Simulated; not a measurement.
# Re, r2SCAN: a self-consistent calculation at fixed positions

Program: an electronic-structure code (development build), plane waves with its own PAW datasets. The system is an isolated atom, molecule or cluster in a periodic box.

## Input

Lengths are in Å, energies in eV and positions fractional. Keys for the starting density, mixing and convergence are left out.

```yaml
crystal:
  lattice:
    - [7.995084, 0.0, 0.0]
    - [0.0, 7.995084, 0.0]
    - [0.0, 0.0, 7.995084]
  atoms:
    - { symbol: Re, position: [0.5, 0.5, 0.5], spin: 5.0 }
kpoints:
  mp_grid: { grid: [1, 1, 1], shift: [0.0, 0.0, 0.0] }
magnetization:
  spin_polarized: true
scf:
  occupations: { method: fermi_dirac, width: 0.0285 }
hamiltonian:
  pseudopotentials: { kind: paw }
  xc: r2scan
basis:
  ecutwfc: 500
```

## Result

- Free energy: -10873.3320 eV per cell, -10873.3320 eV per atom (its zero depends on the PAW datasets)
- Energy extrapolated to zero smearing: -10873.3320 eV per cell
- Valence electrons: 15
- k-points at the start of the run: 1
- Spin: collinear
- Total spin moment of the cell: about 5.0 μB

Electrons near each atom are the smooth valence density's integral over a sphere (radii in Å: Re 1.40). The spheres may overlap, only waves up to 11 Å⁻¹ are summed, and the values aren't ionic charges. The spin moments are the program's own, from other spheres that don't overlap.

| Atom | Electrons | Spin moment, μB |
|---|---|---|
| Re 1 | 12.91 | 5.02 |

Long-wave Fourier components of the smooth valence density, as its integral over the cell times exp(-iG·r), in electrons:

| h k l | d, Å | Re | Im |
|---|---|---|---|
| 0 0 1 | 7.995 | -13.5 | 0.00 |
| 0 1 0 | 7.995 | -13.5 | 0.00 |
| 1 0 0 | 7.995 | -13.5 | 0.00 |
| 0 1 1 | 5.653 | 12.3 | 0.00 |
| 0 1 -1 | 5.653 | 12.3 | 0.00 |
| 1 0 1 | 5.653 | 12.3 | 0.00 |
| 1 0 -1 | 5.653 | 12.3 | 0.00 |
| 1 1 0 | 5.653 | 12.3 | 0.00 |
| 1 -1 0 | 5.653 | 12.3 | 0.00 |
| 1 1 1 | 4.616 | -11.2 | 0.00 |
| 1 1 -1 | 4.616 | -11.2 | 0.00 |
| 1 -1 1 | 4.616 | -11.2 | 0.00 |
| 1 -1 -1 | 4.616 | -11.2 | 0.00 |
| 0 0 2 | 3.998 | 10.4 | 0.00 |

This state isn't known to be the ground state.
